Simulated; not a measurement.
# Cu2, PBE: a self-consistent calculation at fixed positions

Program: an electronic-structure code (development build), plane waves with its own PAW datasets. The system is an isolated atom, molecule or cluster in a periodic box.

## Input

Lengths are in Å, energies in eV and positions fractional. Keys for the starting density, mixing and convergence are left out.

```yaml
crystal:
  lattice:
    - [7.163514, 0.0, 0.0]
    - [0.0, 10.372685, 0.0]
    - [0.0, 0.0, 8.949398]
  atoms:
    - { symbol: Cu, position: [0.305204, 0.008815, 0.965582] }
    - { symbol: Cu, position: [0.204946, 0.183318, 0.100154] }
kpoints:
  mp_grid: { grid: [1, 1, 1], shift: [0.0, 0.0, 0.0] }
magnetization:
  spin_polarized: false
scf:
  occupations: { method: fermi_dirac }
  lower_state_search: "off"
hamiltonian:
  pseudopotentials: { kind: paw }
  xc: pbe
basis:
  ecutwfc: 420
```

## Result

- Free energy: -13245.6006 eV per cell, -6622.8003 eV per atom (its zero depends on the PAW datasets)
- Energy extrapolated to zero smearing: -13245.5991 eV per cell
- Valence electrons: 38
- k-points at the start of the run: 1
- Spin: not polarised

Electrons near each atom are the smooth valence density's integral over a sphere (radii in Å: Cu 1.40). The spheres may overlap, only waves up to 11 Å⁻¹ are summed, and the values aren't ionic charges.

| Atom | Electrons |
|---|---|
| Cu 1 | 18.07 |
| Cu 2 | 18.07 |

Long-wave Fourier components of the smooth valence density, as its integral over the cell times exp(-iG·r), in electrons:

| h k l | d, Å | Re | Im |
|---|---|---|---|
| 0 1 0 | 10.373 | 26.1 | -18.0 |
| 0 0 1 | 8.949 | 32.8 | -6.86 |
| 1 0 0 | 7.163 | -1.09 | -34.2 |
| 0 1 1 | 6.776 | 14.1 | -14.8 |
| 0 1 -1 | 6.776 | 32.7 | -13.7 |
| 1 1 0 | 5.894 | -20.2 | -27.4 |
| 1 -1 0 | 5.894 | 12.4 | -19.4 |
| 1 0 1 | 5.593 | -8.16 | -33.6 |
| 1 0 -1 | 5.593 | 4.50 | -25.5 |
| 0 2 0 | 5.186 | 5.69 | -14.9 |
| 1 1 1 | 4.923 | -20.2 | -18.0 |
| 1 1 -1 | 4.923 | -13.9 | -30.3 |
| 1 -1 1 | 4.923 | 11.0 | -28.7 |
| 1 -1 -1 | 4.923 | 6.96 | -7.06 |

This state isn't known to be the ground state.
